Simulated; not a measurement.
# F6FeNb, r2SCAN: a self-consistent calculation at fixed positions

Program: an electronic-structure code (development build), plane waves with its own PAW datasets. The cell matches entry 1000244 of the Crystallography Open Database, at 0.977 times its volume per atom.

## Input

Lengths are in Å, energies in eV and positions fractional. Keys for the starting density, mixing and convergence are left out.

```yaml
crystal:
  lattice:
    - [2.67591059, 1.5449363, 4.67818542]
    - [-2.67591059, 1.5449363, 4.67818542]
    - [0.0, -3.0898726, 4.67818542]
  atoms:
    - { symbol: F, position: [0.3557, 0.1713, 0.7379] }
    - { symbol: F, position: [0.7379, 0.3557, 0.1713] }
    - { symbol: F, position: [0.1713, 0.7379, 0.3557] }
    - { symbol: F, position: [0.6443, 0.8287, 0.2621] }
    - { symbol: F, position: [0.2621, 0.6443, 0.8287] }
    - { symbol: F, position: [0.8287, 0.2621, 0.6443] }
    - { symbol: Fe, position: [0.0, 0.0, 0.0] }
    - { symbol: Nb, position: [0.5, 0.5, 0.5] }
kpoints:
  mp_grid: { grid: [4, 4, 4], shift: [0.0, 0.0, 0.0] }
magnetization:
  spin_polarized: true
scf:
  occupations: { method: fermi_dirac, width: 0.0174 }
hamiltonian:
  pseudopotentials: { kind: paw }
  xc: r2scan
basis:
  ecutwfc: 500
```

## Result

- Free energy: -13913.4370 eV per cell, -1739.1796 eV per atom (its zero depends on the PAW datasets)
- Energy extrapolated to zero smearing: -13913.4367 eV per cell
- Valence electrons: 71
- k-points at the start of the run: 36 (the crystal's symmetry wasn't imposed)
- Spin: collinear
- Total spin moment of the cell: about 3.0 μB

Electrons near each atom are the smooth valence density's integral over a sphere (radii in Å: F 0.96, Fe 1.40, Nb 1.40). The spheres may overlap, only waves up to 11 Å⁻¹ are summed, and the values aren't ionic charges. The spin moments are the program's own, from other spheres that don't overlap.

| Atom | Electrons | Spin moment, μB |
|---|---|---|
| F 1 | 6.81 | 0.02 |
| F 2 | 6.81 | 0.02 |
| F 3 | 6.81 | 0.01 |
| F 4 | 6.81 | 0.02 |
| F 5 | 6.81 | 0.02 |
| F 6 | 6.81 | 0.01 |
| Fe 7 | 15.19 | 3.37 |
| Nb 8 | 12.51 | -0.37 |

Long-wave Fourier components of the smooth valence density, as its integral over the cell times exp(-iG·r), in electrons:

| h k l | d, Å | Re | Im |
|---|---|---|---|
| 1 1 1 | 4.678 | 0.56 | 0.00 |
| 0 1 0 | 4.401 | 1.45 | 0.00 |
| 1 0 0 | 4.401 | 1.51 | 0.00 |
| 0 0 1 | 4.401 | 1.49 | 0.00 |
| 0 1 1 | 3.867 | 29.2 | 0.00 |
| 1 0 1 | 3.867 | 29.2 | 0.00 |
| 1 1 0 | 3.867 | 29.2 | 0.00 |
| 1 2 1 | 2.797 | 10.3 | 0.00 |
| 2 1 1 | 2.797 | 10.3 | 0.00 |
| 1 1 2 | 2.797 | 10.2 | 0.00 |
| 1 -1 0 | 2.676 | 3.62 | 0.00 |
| 0 1 -1 | 2.676 | 3.58 | 0.00 |
| 1 0 -1 | 2.676 | 3.53 | 0.00 |
| 1 2 2 | 2.401 | 5.53 | 0.00 |

This state isn't known to be the ground state.
